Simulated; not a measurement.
# O2CH2, LDA: a self-consistent calculation at fixed positions

Program: an electronic-structure code (development build), plane waves with its own PAW datasets. The system is an isolated atom, molecule or cluster in a periodic box.

## Input

Lengths are in Å, energies in eV and positions fractional. Keys for the starting density, mixing and convergence are left out.

```yaml
crystal:
  lattice:
    - [12.295114, 0.0, 0.0]
    - [0.0, 12.639202, 0.0]
    - [0.0, 0.0, 11.926937]
  atoms:
    - { symbol: O, position: [0.500219579, 0.404975509, 0.429160225] }
    - { symbol: C, position: [0.491127742, 0.474516414, 0.494796089] }
    - { symbol: O, position: [0.583690957, 0.538833389, 0.524864499] }
    - { symbol: H, position: [0.416309043, 0.491716055, 0.537110209] }
    - { symbol: H, position: [0.558894532, 0.595024491, 0.570839775] }
kpoints:
  mp_grid: { grid: [1, 1, 1], shift: [0.0, 0.0, 0.0] }
magnetization:
  spin_polarized: false
scf:
  occupations: { method: fermi_dirac }
  lower_state_search: "off"
hamiltonian:
  pseudopotentials: { kind: paw }
  xc: lda
basis:
  ecutwfc: 420
```

## Result

- Free energy: -1382.7288 eV per cell, -276.5458 eV per atom (its zero depends on the PAW datasets)
- Energy extrapolated to zero smearing: -1382.7288 eV per cell
- Valence electrons: 18
- k-points at the start of the run: 1
- Spin: not polarised

Electrons near each atom are the smooth valence density's integral over a sphere (radii in Å: O 0.95, C 1.06, H 0.66). The spheres may overlap, only waves up to 11 Å⁻¹ are summed, and the values aren't ionic charges.

| Atom | Electrons |
|---|---|
| O 1 | 5.97 |
| C 2 | 5.34 |
| O 3 | 5.91 |
| H 4 | 0.88 |
| H 5 | 1.09 |

Long-wave Fourier components of the smooth valence density, as its integral over the cell times exp(-iG·r), in electrons:

| h k l | d, Å | Re | Im |
|---|---|---|---|
| 0 1 0 | 12.639 | -16.1 | -2.21 |
| 1 0 0 | 12.295 | -16.5 | 2.74 |
| 0 0 1 | 11.927 | -16.7 | -1.32 |
| 1 1 0 | 8.813 | 13.8 | -0.19 |
| 1 -1 0 | 8.813 | 15.7 | -4.93 |
| 0 1 1 | 8.675 | 13.2 | 2.76 |
| 0 1 -1 | 8.675 | 16.9 | 0.96 |
| 1 0 1 | 8.561 | 14.9 | -1.17 |
| 1 0 -1 | 8.561 | 15.8 | -4.09 |
| 1 1 1 | 7.088 | -10.7 | -0.77 |
| 1 1 -1 | 7.088 | -15.1 | 1.64 |
| 1 -1 1 | 7.088 | -16.0 | 3.60 |
| 1 -1 -1 | 7.088 | -13.3 | 5.35 |
| 0 2 0 | 6.320 | 11.4 | 3.15 |

This state isn't known to be the ground state.
